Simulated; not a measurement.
# Lu2Sn2Al, PBE with spin-orbit coupling: a self-consistent calculation at fixed positions

Program: an electronic-structure code (development build), plane waves with its own PAW datasets. The cell is a known structure type with other elements put in, at an estimated volume. It was generated, and needn't be a real material.

## Input

Lengths are in Å, energies in eV and positions fractional. Keys for the starting density, mixing and convergence are left out.

```yaml
crystal:
  lattice:
    - [0.0, 0.0, 4.23277]
    - [4.451761, -2.994994, 2.116385]
    - [4.451761, 2.994994, -2.116385]
  atoms:
    - { symbol: Lu, position: [0.5, 0.71113, 0.71113] }
    - { symbol: Lu, position: [0.5, 0.28887, 0.28887] }
    - { symbol: Sn, position: [0.7893, 0.7107, 0.2893] }
    - { symbol: Sn, position: [0.2107, 0.2893, 0.7107] }
    - { symbol: Al, position: [0.0, 0.0, 0.0] }
kpoints:
  mp_grid: { grid: [5, 4, 4], shift: [0.0, 0.5, 0.5] }
magnetization:
  noncollinear: true
  spin_orbit: true
scf:
  occupations: { method: fermi_dirac }
hamiltonian:
  pseudopotentials: { kind: paw_fr }
  xc: pbe
basis:
  ecutwfc: 420
```

## Result

- Free energy: -42090.9681 eV per cell, -8418.1936 eV per atom (its zero depends on the PAW datasets)
- Energy extrapolated to zero smearing: -42090.9277 eV per cell
- Valence electrons: 81
- k-points at the start of the run: 26
- Spin: spinor wavefunctions, with every site's spin moment under 0.01 μB

Electrons near each atom are the smooth valence density's integral over a sphere (radii in Å: Lu 1.40, Sn 1.40, Al 1.40). The spheres may overlap, only waves up to 11 Å⁻¹ are summed, and the values aren't ionic charges.

| Atom | Electrons |
|---|---|
| Lu 1 | 22.89 |
| Lu 2 | 22.89 |
| Sn 3 | 12.65 |
| Sn 4 | 12.65 |
| Al 5 | 2.07 |

Long-wave Fourier components of the smooth valence density, as its integral over the cell times exp(-iG·r), in electrons:

| h k l | d, Å | Re | Im |
|---|---|---|---|
| 0 0 1 | 4.970 | -14.1 | 0.00 |
| 0 1 0 | 4.970 | -14.1 | 0.00 |
| 0 1 1 | 4.452 | -13.6 | 0.00 |
| 1 0 -1 | 3.823 | -9.14 | 0.00 |
| 1 1 0 | 3.823 | -9.14 | 0.00 |
| 1 0 0 | 3.457 | -31.7 | 0.00 |
| 1 1 -1 | 3.457 | -31.7 | 0.00 |
| 0 1 -1 | 2.995 | 20.3 | 0.00 |
| 1 0 -2 | 2.730 | 32.4 | 0.00 |
| 1 1 1 | 2.730 | 32.4 | 0.00 |
| 1 2 0 | 2.730 | 32.4 | 0.00 |
| 1 -1 -1 | 2.730 | 32.4 | 0.00 |
| 0 1 2 | 2.659 | 17.8 | 0.00 |
| 0 2 1 | 2.659 | 17.8 | 0.00 |

This state isn't known to be the ground state.
